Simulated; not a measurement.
# Er2B4Co6, PBE: a self-consistent calculation at fixed positions

Program: an electronic-structure code (development build), plane waves with its own PAW datasets. The cell is strained, with displaced atoms. It was generated, and needn't be a real material.

## Input

Lengths are in Å, energies in eV and positions fractional. Keys for the starting density, mixing and convergence are left out.

```yaml
crystal:
  lattice:
    - [2.532156, 4.408738, -0.036474]
    - [-2.641975, 4.4467, 3.024924]
    - [2.502463, -4.417036, 2.866921]
  atoms:
    - { symbol: Er, position: [0.018494, 0.989236, 0.001871] }
    - { symbol: Er, position: [0.999806, 0.506634, 0.507849] }
    - { symbol: B, position: [0.336783, 0.670091, 0.338544] }
    - { symbol: B, position: [0.334777, 0.175134, 0.840857] }
    - { symbol: B, position: [0.662574, 0.844833, 0.158518] }
    - { symbol: B, position: [0.651637, 0.349716, 0.667518] }
    - { symbol: Co, position: [0.501318, 0.498679, 0.990559] }
    - { symbol: Co, position: [0.499373, 0.000216, 0.512214] }
    - { symbol: Co, position: [0.520108, 0.247118, 0.250645] }
    - { symbol: Co, position: [0.500851, 0.751952, 0.750099] }
    - { symbol: Co, position: [0.990348, 0.501833, 0.99487] }
    - { symbol: Co, position: [0.965414, 0.00126, 0.480917] }
kpoints:
  mp_grid: { grid: [4, 4, 4], shift: [0.0, 0.5, 0.0] }
magnetization:
  spin_polarized: false
scf:
  occupations: { method: fermi_dirac }
  lower_state_search: "off"
hamiltonian:
  pseudopotentials: { kind: paw }
  xc: pbe
basis:
  ecutwfc: 420
```

## Result

- Free energy: -55557.2833 eV per cell, -4629.7736 eV per atom (its zero depends on the PAW datasets)
- Energy extrapolated to zero smearing: -55556.6310 eV per cell
- Valence electrons: 158
- k-points at the start of the run: 32
- Spin: not polarised

Electrons near each atom are the smooth valence density's integral over a sphere (radii in Å: Er 1.40, B 1.15, Co 1.39). The spheres may overlap, only waves up to 11 Å⁻¹ are summed, and the values aren't ionic charges.

| Atom | Electrons |
|---|---|
| Er 1 | 20.15 |
| Er 2 | 20.15 |
| B 3 | 2.96 |
| B 4 | 2.98 |
| B 5 | 3.15 |
| B 6 | 3.09 |
| Co 7 | 17.33 |
| Co 8 | 17.25 |
| Co 9 | 17.35 |
| Co 10 | 17.40 |
| Co 11 | 17.28 |
| Co 12 | 17.29 |

Long-wave Fourier components of the smooth valence density, as its integral over the cell times exp(-iG·r), in electrons:

| h k l | d, Å | Re | Im |
|---|---|---|---|
| 0 1 0 | 5.010 | 0.31 | 1.95 |
| 0 0 1 | 4.806 | 0.23 | 1.48 |
| 0 1 -1 | 4.434 | 2.51 | 4.09 |
| 1 1 -1 | 4.420 | 1.87 | 0.15 |
| 1 0 0 | 4.401 | 1.29 | 3.93 |
| 1 0 -1 | 3.876 | -1.69 | -1.19 |
| 1 1 0 | 3.820 | 0.98 | 2.11 |
| 1 -1 0 | 2.956 | -2.24 | -1.51 |
| 0 1 1 | 2.943 | -40.8 | -2.50 |
| 1 2 -1 | 2.942 | 0.69 | 1.50 |
| 1 1 -2 | 2.882 | -1.15 | -4.83 |
| 1 0 1 | 2.848 | 2.09 | -5.72 |
| 0 2 -1 | 2.691 | 0.74 | 2.06 |
| 0 1 -2 | 2.595 | -0.84 | 1.61 |

This state isn't known to be the ground state.
